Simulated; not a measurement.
# Hf2Ta, a composed functional: a self-consistent calculation at fixed positions

Program: an electronic-structure code (development build), plane waves with its own PAW datasets. The cell is a known structure type with other elements put in, then strained and with its atoms displaced. It was generated, and needn't be a real material.

## Input

Lengths are in Å, energies in eV and positions fractional. Keys for the starting density, mixing and convergence are left out.

```yaml
crystal:
  lattice:
    - [0.020613, 3.240859, -0.011379]
    - [3.190215, 0.020613, -0.034987]
    - [1.668253, 1.651173, -5.794818]
  atoms:
    - { symbol: Hf, position: [0.305656, 0.335272, 0.354436] }
    - { symbol: Hf, position: [0.645965, 0.624634, 0.688977] }
    - { symbol: Ta, position: [0.029109, 0.949703, 0.994917] }
kpoints:
  mp_grid: { grid: [6, 6, 3], shift: [0.0, 0.0, 0.0] }
magnetization:
  spin_polarized: false
scf:
  occupations: { method: gaussian, width: 0.2412 }
  lower_state_search: "off"
hamiltonian:
  pseudopotentials: { kind: paw }
  xc: { exchange: rpbe, correlation: lyp }
basis:
  ecutwfc: 420
```

## Result

- Free energy: -41375.3146 eV per cell, -13791.7715 eV per atom (its zero depends on the PAW datasets)
- Energy extrapolated to zero smearing: -41375.2421 eV per cell
- Valence electrons: 65
- k-points at the start of the run: 56
- Spin: not polarised

Electrons near each atom are the smooth valence density's integral over a sphere (radii in Å: Hf 1.40, Ta 1.40). The spheres may overlap, only waves up to 11 Å⁻¹ are summed, and the values aren't ionic charges.

| Atom | Electrons |
|---|---|
| Hf 1 | 24.17 |
| Hf 2 | 24.32 |
| Ta 3 | 11.28 |

Long-wave Fourier components of the smooth valence density, as its integral over the cell times exp(-iG·r), in electrons:

| h k l | d, Å | Re | Im |
|---|---|---|---|
| 0 0 1 | 5.771 | -12.0 | 3.47 |
| 1 0 1 | 3.126 | -11.9 | -1.36 |
| 1 0 0 | 3.114 | -10.2 | -3.86 |
| 0 1 1 | 3.092 | -7.08 | 2.47 |
| 0 1 0 | 3.057 | -15.1 | -0.61 |
| 0 0 2 | 2.885 | -10.3 | 5.04 |
| 1 0 2 | 2.487 | 35.0 | -4.24 |
| 0 1 2 | 2.482 | 34.3 | -2.48 |
| 1 0 -1 | 2.470 | 33.7 | 7.46 |
| 0 1 -1 | 2.429 | 32.9 | 8.96 |
| 1 1 1 | 2.288 | 31.9 | 4.65 |
| 1 -1 0 | 2.259 | 31.1 | -1.36 |
| 1 1 2 | 2.142 | -11.6 | 0.69 |
| 1 1 0 | 2.112 | -6.05 | -2.31 |

This state isn't known to be the ground state.
